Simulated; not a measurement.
# HfSnNi, HSE06: a self-consistent calculation at fixed positions

Program: an electronic-structure code (development build), plane waves with its own PAW datasets. The cell matches entry 1522918 of the Crystallography Open Database, at 0.977 times its volume per atom.

## Input

Lengths are in Å, energies in eV and positions fractional. Keys for the starting density, mixing and convergence are left out.

```yaml
crystal:
  lattice:
    - [0.0, 3.018521, 3.018521]
    - [3.018521, 0.0, 3.018521]
    - [3.018521, 3.018521, 0.0]
  atoms:
    - { symbol: Hf, position: [0.25, 0.25, 0.25] }
    - { symbol: Sn, position: [0.0, 0.0, 0.0] }
    - { symbol: Ni, position: [0.5, 0.5, 0.5], spin: 2.0 }
kpoints:
  mp_grid: { grid: [5, 5, 5], shift: [0, 0, 0] }
magnetization:
  spin_polarized: true
scf:
  occupations: { method: fermi_dirac }
hamiltonian:
  pseudopotentials: { kind: paw }
  xc: hse06
basis:
  ecutwfc: 420
```

## Result

- Free energy: -27586.0510 eV per cell, -9195.3503 eV per atom (its zero depends on the PAW datasets)
- Energy extrapolated to zero smearing: -27586.0298 eV per cell
- Valence electrons: 58
- k-points at the start of the run: 10
- Spin: collinear
- Total spin moment of the cell: about 0.7 μB

Electrons near each atom are the smooth valence density's integral over a sphere (radii in Å: Hf 1.40, Sn 1.40, Ni 1.38). The spheres may overlap, only waves up to 11 Å⁻¹ are summed, and the values aren't ionic charges. The spin moments are the program's own, from other spheres that don't overlap.

| Atom | Electrons | Spin moment, μB |
|---|---|---|
| Hf 1 | 24.41 | -0.04 |
| Sn 2 | 12.77 | 0.03 |
| Ni 3 | 17.73 | 0.74 |

Long-wave Fourier components of the smooth valence density, as its integral over the cell times exp(-iG·r), in electrons:

| h k l | d, Å | Re | Im |
|---|---|---|---|
| 0 1 0 | 3.486 | -5.33 | -18.9 |
| 1 0 0 | 3.486 | -5.33 | -18.9 |
| 0 0 1 | 3.486 | -5.33 | -18.9 |
| 1 1 1 | 3.486 | -5.33 | 18.9 |
| 0 1 1 | 3.018 | 4.43 | 0.00 |
| 1 0 1 | 3.018 | 4.43 | 0.00 |
| 1 1 0 | 3.018 | 4.38 | 0.00 |
| 1 -1 0 | 2.134 | 29.8 | 0.00 |
| 0 1 -1 | 2.134 | 29.7 | 0.00 |
| 1 0 -1 | 2.134 | 29.7 | 0.00 |
| 1 2 1 | 2.134 | 29.7 | 0.00 |
| 2 1 1 | 2.134 | 29.7 | 0.00 |
| 1 1 2 | 2.134 | 29.8 | 0.00 |
| 0 1 2 | 1.820 | -5.16 | 10.7 |

This state isn't known to be the ground state.
